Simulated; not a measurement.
# GaNSc2Tl, r2SCAN: a self-consistent calculation at fixed positions

Program: an electronic-structure code (development build), plane waves with its own PAW datasets. The cell is a crystal's, with a point defect. It was generated, and needn't be a real material.

## Input

Lengths are in Å, energies in eV and positions fractional. Keys for the starting density, mixing and convergence are left out.

```yaml
crystal:
  lattice:
    - [4.667919, -0.017378, -0.03555]
    - [-0.017378, 4.593164, 0.037517]
    - [-0.03555, 0.037517, 4.60383]
  atoms:
    - { symbol: Ga, position: [0.049335, 0.962982, 0.043965] }
    - { symbol: "N", position: [0.547041, 0.524378, 0.512081] }
    - { symbol: Sc, position: [0.55924, 0.462555, 0.054635] }
    - { symbol: Tl, position: [0.050446, 0.471192, 0.522045] }
    - { symbol: Sc, position: [0.46503, 0.968117, 0.473355] }
kpoints:
  mp_grid: { grid: [4, 4, 4], shift: [0.5, 0.0, 0.5] }
magnetization:
  spin_polarized: false
scf:
  occupations: { method: fermi_dirac }
  lower_state_search: "off"
hamiltonian:
  pseudopotentials: { kind: paw }
  xc: r2scan
basis:
  ecutwfc: 500
```

## Result

- Free energy: -19916.8178 eV per cell, -3983.3636 eV per atom (its zero depends on the PAW datasets)
- Energy extrapolated to zero smearing: -19916.7745 eV per cell
- Valence electrons: 53
- k-points at the start of the run: 32
- Spin: not polarised

Electrons near each atom are the smooth valence density's integral over a sphere (radii in Å: Ga 1.40, N 1.02, Sc 1.40, Tl 1.40). The spheres may overlap, only waves up to 11 Å⁻¹ are summed, and the values aren't ionic charges.

| Atom | Electrons |
|---|---|
| Ga 1 | 11.89 |
| N 2 | 4.87 |
| Sc 3 | 9.48 |
| Tl 4 | 11.41 |
| Sc 5 | 9.60 |

Long-wave Fourier components of the smooth valence density, as its integral over the cell times exp(-iG·r), in electrons:

| h k l | d, Å | Re | Im |
|---|---|---|---|
| 1 0 0 | 4.667 | -0.31 | -3.97 |
| 0 0 1 | 4.603 | -3.72 | -5.57 |
| 0 1 0 | 4.593 | -3.00 | 1.19 |
| 1 0 -1 | 3.303 | 5.72 | 0.72 |
| 1 -1 0 | 3.286 | 3.99 | -5.76 |
| 0 1 1 | 3.278 | 7.80 | -2.67 |
| 1 1 0 | 3.262 | 5.82 | -5.06 |
| 1 0 1 | 3.253 | 5.69 | 3.71 |
| 0 1 -1 | 3.225 | 6.86 | 2.83 |
| 1 -1 -1 | 2.703 | 22.0 | -6.53 |
| 1 1 1 | 2.662 | 20.6 | -2.42 |
| 1 1 -1 | 2.660 | 22.3 | 5.47 |
| 1 -1 1 | 2.646 | 16.2 | -12.6 |
| 2 0 0 | 2.334 | 20.7 | -10.3 |

This state isn't known to be the ground state.
